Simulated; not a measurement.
# Li4Mn2Si2O8, a composed functional: a self-consistent calculation at fixed positions

Program: an electronic-structure code (development build), plane waves with its own PAW datasets. The cell is a slab in vacuum. It was generated, and needn't be a real material.

## Input

Lengths are in Å, energies in eV and positions fractional. Keys for the starting density, mixing and convergence are left out.

```yaml
crystal:
  lattice:
    - [5.402845, 0.0, 0.0]
    - [-0.061362, -6.168476, 0.0]
    - [0.0, 0.0, 20.20091668]
  atoms:
    - { symbol: Li, position: [0.857985, 0.742717, 0.42077299] }
    - { symbol: Li, position: [0.205816, 0.73351, 0.54003531] }
    - { symbol: Li, position: [0.845658, 0.247117, 0.42277344] }
    - { symbol: Li, position: [0.189895, 0.226005, 0.53775511] }
    - { symbol: Mn, position: [0.357324, 0.500441, 0.42406288] }
    - { symbol: Mn, position: [0.695382, 0.984221, 0.53889011] }
    - { symbol: Si, position: [0.33014, 0.006117, 0.42111247] }
    - { symbol: Si, position: [0.707683, 0.486882, 0.53750087] }
    - { symbol: O, position: [0.717129, 0.475609, 0.46142533] }
    - { symbol: O, position: [0.356874, 0.968876, 0.57922702] }
    - { symbol: O, position: [0.436128, 0.461142, 0.55488937] }
    - { symbol: O, position: [0.633498, 0.000605, 0.44163715] }
    - { symbol: O, position: [0.19193, 0.777293, 0.45175963] }
    - { symbol: O, position: [0.853714, 0.683812, 0.56757543] }
    - { symbol: O, position: [0.195544, 0.212157, 0.44927909] }
    - { symbol: O, position: [0.847696, 0.262013, 0.56315053] }
kpoints:
  mp_grid: { grid: [4, 3, 1], shift: [0.5, 0.5, 0.0] }
magnetization:
  spin_polarized: false
scf:
  occupations: { method: fermi_dirac, width: 0.0188 }
  lower_state_search: "off"
hamiltonian:
  pseudopotentials: { kind: paw }
  xc: { exchange: r2scan, correlation: pbesol }
efield:
  axis: 3
  dipole_correction: true
basis:
  ecutwfc: 500
```

## Result

- Free energy: -14483.3281 eV per cell, -905.2080 eV per atom (its zero depends on the PAW datasets)
- Energy extrapolated to zero smearing: -14483.3175 eV per cell
- Valence electrons: 98
- k-points at the start of the run: 6
- Spin: not polarised

Electrons near each atom are the smooth valence density's integral over a sphere (radii in Å: Li 1.40, Mn 1.40, Si 1.40, O 0.95). The spheres may overlap, only waves up to 11 Å⁻¹ are summed, and the values aren't ionic charges.

| Atom | Electrons |
|---|---|
| Li 1 | 3.23 |
| Li 2 | 3.99 |
| Li 3 | 3.79 |
| Li 4 | 3.94 |
| Mn 5 | 14.23 |
| Mn 6 | 14.44 |
| Si 7 | 5.82 |
| Si 8 | 8.47 |
| O 9 | 5.98 |
| O 10 | 5.51 |
| O 11 | 5.91 |
| O 12 | 5.84 |
| O 13 | 5.84 |
| O 14 | 5.85 |
| O 15 | 5.93 |
| O 16 | 5.81 |

Long-wave Fourier components of the smooth valence density, as its integral over the cell times exp(-iG·r), in electrons:

| h k l | d, Å | Re | Im |
|---|---|---|---|
| 0 0 1 | 20.201 | -90.2 | -2.91 |
| 0 0 2 | 10.101 | 68.8 | 4.29 |
| 0 0 3 | 6.734 | -39.7 | -3.57 |
| 0 1 0 | 6.168 | -0.34 | -0.52 |
| 0 1 1 | 5.900 | -0.59 | 6.16 |
| 0 1 -1 | 5.900 | 0.59 | -4.97 |
| 1 0 0 | 5.403 | -13.3 | 2.78 |
| 0 1 2 | 5.264 | 2.00 | -10.8 |
| 0 1 -2 | 5.264 | -0.02 | 9.22 |
| 1 0 1 | 5.219 | 4.48 | -1.64 |
| 1 0 -1 | 5.219 | 19.4 | -5.36 |
| 0 0 4 | 5.050 | 9.49 | 1.19 |
| 1 0 2 | 4.764 | 4.81 | 2.27 |
| 1 0 -2 | 4.764 | -21.8 | 8.23 |

This state isn't known to be the ground state.
